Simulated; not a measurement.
# CeKS2, PBE +U: a self-consistent calculation at fixed positions

Program: an electronic-structure code (development build), plane waves with its own PAW datasets. The cell is a known structure type with other elements put in, at an estimated volume. It was generated, and needn't be a real material.

## Input

Lengths are in Å, energies in eV and positions fractional. Keys for the starting density, mixing and convergence are left out.

```yaml
crystal:
  lattice:
    - [4.063445, 0.0, 0.0]
    - [-2.031723, 3.519053, 0.0]
    - [-2.031723, 1.173018, 7.50161]
  atoms:
    - { symbol: Ce, position: [0.5, 0.5, 0.5] }
    - { symbol: K, position: [0.0, 0.0, 0.0] }
    - { symbol: S, position: [0.23369, 0.76631, 0.70107] }
    - { symbol: S, position: [0.76631, 0.23369, 0.29893] }
kpoints:
  mp_grid: { grid: [5, 5, 3], shift: [0.5, 0.5, 0.5] }
magnetization:
  spin_polarized: false
scf:
  occupations: { method: fermi_dirac }
hamiltonian:
  pseudopotentials: { kind: paw }
  xc: pbe
  hubbard:
    projectors: all-electron-ortho-atomic
    sites: [{ species: Ce, l: f, u_eff: 7.39 }]
basis:
  ecutwfc: 420
```

## Result

- Free energy: -9921.9145 eV per cell, -2480.4786 eV per atom (its zero depends on the PAW datasets)
- Energy extrapolated to zero smearing: -9921.8543 eV per cell
- Valence electrons: 33
- k-points at the start of the run: 24
- Spin: not polarised

Electrons near each atom are the smooth valence density's integral over a sphere (radii in Å: Ce 1.40, K 1.40, S 1.32). The spheres may overlap, only waves up to 11 Å⁻¹ are summed, and the values aren't ionic charges.

| Atom | Electrons |
|---|---|
| Ce 1 | 9.32 |
| K 2 | 7.85 |
| S 3 | 5.42 |
| S 4 | 5.42 |

Eigenvalues of the Hubbard occupation matrices (for one spin):

- Ce 1 4f: 0.00 0.00 0.00 0.01 0.01 0.02 0.47

Long-wave Fourier components of the smooth valence density, as its integral over the cell times exp(-iG·r), in electrons:

| h k l | d, Å | Re | Im |
|---|---|---|---|
| 0 0 1 | 7.502 | -5.33 | 0.00 |
| 0 0 2 | 3.751 | 6.14 | 0.00 |
| 1 0 0 | 3.477 | 0.77 | 0.00 |
| 0 1 0 | 3.477 | 0.77 | 0.00 |
| 1 -1 -1 | 3.477 | 0.77 | 0.00 |
| 0 1 1 | 3.359 | 4.66 | 0.00 |
| 1 0 -1 | 3.359 | 4.66 | 0.00 |
| 1 -1 0 | 3.359 | 4.66 | 0.00 |
| 0 1 -1 | 2.983 | 14.5 | 0.00 |
| 1 0 1 | 2.983 | 14.5 | 0.00 |
| 1 -1 -2 | 2.983 | 14.5 | 0.00 |
| 0 1 2 | 2.772 | 3.00 | 0.00 |
| 1 0 -2 | 2.772 | 3.00 | 0.00 |
| 1 -1 1 | 2.772 | 2.99 | 0.00 |

This state isn't known to be the ground state.
